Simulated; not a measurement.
# MoSb2Co2, r2SCAN: a self-consistent calculation at fixed positions

Program: an electronic-structure code (development build), plane waves with its own PAW datasets. The cell is a known structure type with other elements put in, at an estimated volume. It was generated, and needn't be a real material.

## Input

Lengths are in Å, energies in eV and positions fractional. Keys for the starting density, mixing and convergence are left out.

```yaml
crystal:
  lattice:
    - [0.0, 3.669129, 0.0]
    - [3.669129, 0.0, 0.0]
    - [1.834565, 1.834565, -6.435437]
  atoms:
    - { symbol: Mo, position: [0.0, 0.0, 0.0] }
    - { symbol: Sb, position: [0.3537, 0.3537, 0.2926] }
    - { symbol: Sb, position: [0.6463, 0.6463, 0.7074] }
    - { symbol: Co, position: [0.75, 0.25, 0.5] }
    - { symbol: Co, position: [0.25, 0.75, 0.5] }
kpoints:
  mp_grid: { grid: [5, 5, 3], shift: [0.0, 0.0, 0.0] }
magnetization:
  spin_polarized: false
scf:
  occupations: { method: gaussian, width: 0.0253 }
  lower_state_search: "off"
hamiltonian:
  pseudopotentials: { kind: paw }
  xc: r2scan
basis:
  ecutwfc: 500
```

## Result

- Free energy: -28223.1689 eV per cell, -5644.6338 eV per atom (its zero depends on the PAW datasets)
- Energy extrapolated to zero smearing: -28223.1672 eV per cell
- Valence electrons: 78
- k-points at the start of the run: 24
- Spin: not polarised

Electrons near each atom are the smooth valence density's integral over a sphere (radii in Å: Mo 1.40, Sb 1.40, Co 1.39). The spheres may overlap, only waves up to 11 Å⁻¹ are summed, and the values aren't ionic charges.

| Atom | Electrons |
|---|---|
| Mo 1 | 12.15 |
| Sb 2 | 13.72 |
| Sb 3 | 13.72 |
| Co 4 | 17.74 |
| Co 5 | 17.74 |

Long-wave Fourier components of the smooth valence density, as its integral over the cell times exp(-iG·r), in electrons:

| h k l | d, Å | Re | Im |
|---|---|---|---|
| 0 0 1 | 6.435 | -26.5 | 0.00 |
| 0 1 1 | 3.529 | -3.31 | 0.00 |
| 1 0 1 | 3.529 | -3.31 | 0.00 |
| 0 1 0 | 3.529 | -3.31 | 0.00 |
| 1 0 0 | 3.529 | -3.31 | 0.00 |
| 0 0 2 | 3.218 | 18.5 | 0.00 |
| 0 1 2 | 2.788 | 22.5 | 0.00 |
| 0 1 -1 | 2.788 | 22.5 | 0.00 |
| 1 0 2 | 2.788 | 22.5 | 0.00 |
| 1 0 -1 | 2.788 | 22.5 | 0.00 |
| 1 1 1 | 2.595 | -1.43 | 0.00 |
| 1 -1 0 | 2.595 | -1.43 | 0.00 |
| 1 1 0 | 2.406 | 24.2 | 0.00 |
| 1 1 2 | 2.406 | 24.2 | 0.00 |

This state isn't known to be the ground state.
